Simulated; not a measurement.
# Mn4Y2, revPBE: a self-consistent calculation at fixed positions

Program: an electronic-structure code (development build), plane waves with its own PAW datasets. The cell is a slab in vacuum. It was generated, and needn't be a real material.

## Input

Lengths are in Å, energies in eV and positions fractional. Keys for the starting density, mixing and convergence are left out.

```yaml
crystal:
  lattice:
    - [5.567281, 0.0, 0.0]
    - [0.080632, -7.876938, 0.0]
    - [0.0, 0.0, 18.77589908]
  atoms:
    - { symbol: Mn, position: [0.419087, 0.759558, 0.45270802] }
    - { symbol: Mn, position: [0.675115, 0.003989, 0.54729199] }
    - { symbol: Mn, position: [0.886694, 0.754072, 0.45923515] }
    - { symbol: Mn, position: [0.058331, 0.484434, 0.5467293] }
    - { symbol: "Y", position: [0.128992, 0.126883, 0.47150381] }
    - { symbol: "Y", position: [0.683951, 0.362341, 0.46108377] }
kpoints:
  mp_grid: { grid: [3, 3, 1], shift: [0.5, 0.0, 0.0] }
magnetization:
  spin_polarized: false
scf:
  occupations: { method: fermi_dirac }
  lower_state_search: "off"
hamiltonian:
  pseudopotentials: { kind: paw }
  xc: revpbe
efield:
  axis: 3
  dipole_correction: true
  amplitude: 0.054
basis:
  ecutwfc: 420
```

## Result

- Free energy: -23298.8799 eV per cell, -3883.1466 eV per atom (its zero depends on the PAW datasets)
- Energy extrapolated to zero smearing: -23298.4423 eV per cell
- Valence electrons: 82
- k-points at the start of the run: 5
- Spin: not polarised

Electrons near each atom are the smooth valence density's integral over a sphere (radii in Å: Mn 1.40, Y 1.40). The spheres may overlap, only waves up to 11 Å⁻¹ are summed, and the values aren't ionic charges.

| Atom | Electrons |
|---|---|
| Mn 1 | 13.88 |
| Mn 2 | 13.90 |
| Mn 3 | 13.97 |
| Mn 4 | 13.93 |
| Y 5 | 8.78 |
| Y 6 | 8.81 |

Long-wave Fourier components of the smooth valence density, as its integral over the cell times exp(-iG·r), in electrons:

| h k l | d, Å | Re | Im |
|---|---|---|---|
| 0 0 1 | 18.776 | -77.9 | -3.99 |
| 0 0 2 | 9.388 | 66.6 | 7.24 |
| 0 1 0 | 7.877 | 1.75 | 12.5 |
| 0 1 1 | 7.264 | 3.61 | -11.8 |
| 0 1 -1 | 7.264 | -7.07 | -11.8 |
| 0 0 3 | 6.259 | -50.3 | -9.42 |
| 0 1 2 | 6.034 | -8.30 | 9.80 |
| 0 1 -2 | 6.034 | 11.6 | 9.75 |
| 1 0 0 | 5.567 | 7.28 | 11.0 |
| 1 0 1 | 5.337 | -8.11 | -8.03 |
| 1 0 -1 | 5.337 | -6.13 | -12.9 |
| 0 1 3 | 4.900 | 11.8 | -6.89 |
| 0 1 -3 | 4.900 | -14.9 | -6.68 |
| 1 0 2 | 4.788 | 8.49 | 4.48 |

This state isn't known to be the ground state.
